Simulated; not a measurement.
# NbCrF6, BLYP: a self-consistent calculation at fixed positions

Program: an electronic-structure code (development build), plane waves with its own PAW datasets. The cell is a slab in vacuum. It was generated, and needn't be a real material.

## Input

Lengths are in Å, energies in eV and positions fractional. Keys for the starting density, mixing and convergence are left out.

```yaml
crystal:
  lattice:
    - [5.765319, 0.0, 0.0]
    - [2.70339, -4.800642, 0.0]
    - [0.0, 0.0, 20.27497532]
  atoms:
    - { symbol: Nb, position: [0.70553, 0.852599, 0.52009245] }
    - { symbol: Cr, position: [0.422467, 0.470575, 0.41923602] }
    - { symbol: F, position: [0.815239, 0.003259, 0.57973623] }
    - { symbol: F, position: [0.88163, 0.476937, 0.57758838] }
    - { symbol: F, position: [0.589465, 0.662546, 0.47638224] }
    - { symbol: F, position: [0.575287, 0.158451, 0.46832611] }
    - { symbol: F, position: [0.415438, 0.953659, 0.58076398] }
    - { symbol: F, position: [0.07573, 0.685624, 0.48953096] }
kpoints:
  mp_grid: { grid: [4, 4, 1], shift: [0.5, 0.5, 0.0] }
magnetization:
  spin_polarized: false
scf:
  occupations: { method: fermi_dirac, width: 0.0664 }
  lower_state_search: "off"
hamiltonian:
  pseudopotentials: { kind: paw }
  xc: blyp
efield:
  axis: 3
  dipole_correction: true
  amplitude: -0.042
basis:
  ecutwfc: 420
```

## Result

- Free energy: -12812.5319 eV per cell, -1601.5665 eV per atom (its zero depends on the PAW datasets)
- Energy extrapolated to zero smearing: -12812.4276 eV per cell
- Valence electrons: 69
- k-points at the start of the run: 8
- Spin: not polarised

Electrons near each atom are the smooth valence density's integral over a sphere (radii in Å: Nb 1.40, Cr 1.40, F 0.96). The spheres may overlap, only waves up to 11 Å⁻¹ are summed, and the values aren't ionic charges.

| Atom | Electrons |
|---|---|
| Nb 1 | 13.05 |
| Cr 2 | 13.30 |
| F 3 | 6.78 |
| F 4 | 6.62 |
| F 5 | 6.88 |
| F 6 | 6.89 |
| F 7 | 6.67 |
| F 8 | 6.72 |

Long-wave Fourier components of the smooth valence density, as its integral over the cell times exp(-iG·r), in electrons:

| h k l | d, Å | Re | Im |
|---|---|---|---|
| 0 0 1 | 20.275 | -63.7 | 2.24 |
| 0 0 2 | 10.137 | 49.3 | -3.76 |
| 0 0 3 | 6.758 | -30.2 | 3.86 |
| 0 0 4 | 5.069 | 11.3 | -2.11 |
| 1 0 0 | 5.024 | -16.5 | 14.1 |
| 1 0 1 | 4.876 | 8.91 | -6.65 |
| 1 0 -1 | 4.876 | 21.2 | -20.7 |
| 1 1 0 | 4.861 | -5.76 | 13.0 |
| 0 1 0 | 4.801 | -2.20 | 12.1 |
| 1 1 1 | 4.727 | 11.7 | -20.4 |
| 1 1 -1 | 4.727 | 0.33 | -4.20 |
| 0 1 1 | 4.671 | -0.56 | -2.88 |
| 0 1 -1 | 4.671 | 3.79 | -21.4 |
| 1 0 2 | 4.501 | -0.52 | 0.12 |

This state isn't known to be the ground state.
